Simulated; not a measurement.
# N10Ag2B2, a composed functional: a self-consistent calculation at fixed positions

Program: an electronic-structure code (development build), plane waves with its own PAW datasets. The cell is a known structure type with other elements put in, then strained and with its atoms displaced. It was generated, and needn't be a real material.

## Input

Lengths are in Å, energies in eV and positions fractional. Keys for the starting density, mixing and convergence are left out.

```yaml
crystal:
  lattice:
    - [6.419641, 0.091916, 0.096815]
    - [0.091916, 6.641269, 0.093788]
    - [0.057972, 0.056159, 3.837791]
  atoms:
    - { symbol: "N", position: [0.318158, 0.596952, 0.201034] }
    - { symbol: "N", position: [0.907183, 0.29895, 0.204793] }
    - { symbol: "N", position: [0.181914, 0.913479, 0.206] }
    - { symbol: "N", position: [0.584323, 0.179473, 0.188043] }
    - { symbol: "N", position: [0.677132, 0.406498, 0.812816] }
    - { symbol: "N", position: [0.107738, 0.694908, 0.793547] }
    - { symbol: "N", position: [0.815503, 0.086944, 0.809682] }
    - { symbol: "N", position: [0.407479, 0.827761, 0.78522] }
    - { symbol: "N", position: [0.258385, 0.255543, 0.707226] }
    - { symbol: "N", position: [0.750744, 0.762788, 0.315756] }
    - { symbol: Ag, position: [0.255832, 0.243368, 0.184308] }
    - { symbol: Ag, position: [0.750387, 0.747711, 0.806889] }
    - { symbol: B, position: [0.233113, 0.756334, 0.032929] }
    - { symbol: B, position: [0.758717, 0.248855, 0.984735] }
kpoints:
  mp_grid: { grid: [3, 3, 5], shift: [0.0, 0.5, 0.0] }
magnetization:
  spin_polarized: false
scf:
  occupations: { method: fermi_dirac }
  lower_state_search: "off"
hamiltonian:
  pseudopotentials: { kind: paw }
  xc:
    exchange: { pbe: { weight: 1.0, kappa: 0.684, mu: 0.228 } }
    correlation: pbe
basis:
  ecutwfc: 420
```

## Result

- Free energy: -19304.2147 eV per cell, -1378.8725 eV per atom (its zero depends on the PAW datasets)
- Energy extrapolated to zero smearing: -19304.0064 eV per cell
- Valence electrons: 94
- k-points at the start of the run: 23
- Spin: not polarised

Electrons near each atom are the smooth valence density's integral over a sphere (radii in Å: N 1.02, Ag 1.40, B 1.15). The spheres may overlap, only waves up to 11 Å⁻¹ are summed, and the values aren't ionic charges.

| Atom | Electrons |
|---|---|
| N 1 | 4.69 |
| N 2 | 4.71 |
| N 3 | 4.80 |
| N 4 | 4.63 |
| N 5 | 4.72 |
| N 6 | 4.74 |
| N 7 | 4.72 |
| N 8 | 4.49 |
| N 9 | 4.61 |
| N 10 | 4.59 |
| Ag 11 | 18.57 |
| Ag 12 | 18.47 |
| B 13 | 6.38 |
| B 14 | 6.45 |

Long-wave Fourier components of the smooth valence density, as its integral over the cell times exp(-iG·r), in electrons:

| h k l | d, Å | Re | Im |
|---|---|---|---|
| 0 1 0 | 6.637 | 2.21 | -0.08 |
| 1 0 0 | 6.416 | -0.96 | -0.54 |
| 1 1 0 | 4.678 | -18.0 | 0.51 |
| 1 -1 0 | 4.551 | 19.0 | -1.35 |
| 0 0 1 | 3.835 | 21.1 | 0.23 |
| 0 1 1 | 3.362 | -22.5 | -3.17 |
| 1 0 1 | 3.336 | -23.4 | -0.50 |
| 0 2 0 | 3.319 | -40.4 | -0.65 |
| 0 1 -1 | 3.281 | 22.9 | -0.94 |
| 1 0 -1 | 3.250 | 22.5 | -0.26 |
| 2 0 0 | 3.208 | -39.6 | 0.98 |
| 1 1 1 | 3.028 | -0.31 | -0.30 |
| 1 2 0 | 2.981 | -1.02 | -0.01 |
| 1 -1 1 | 2.935 | 0.65 | -0.65 |

This state isn't known to be the ground state.
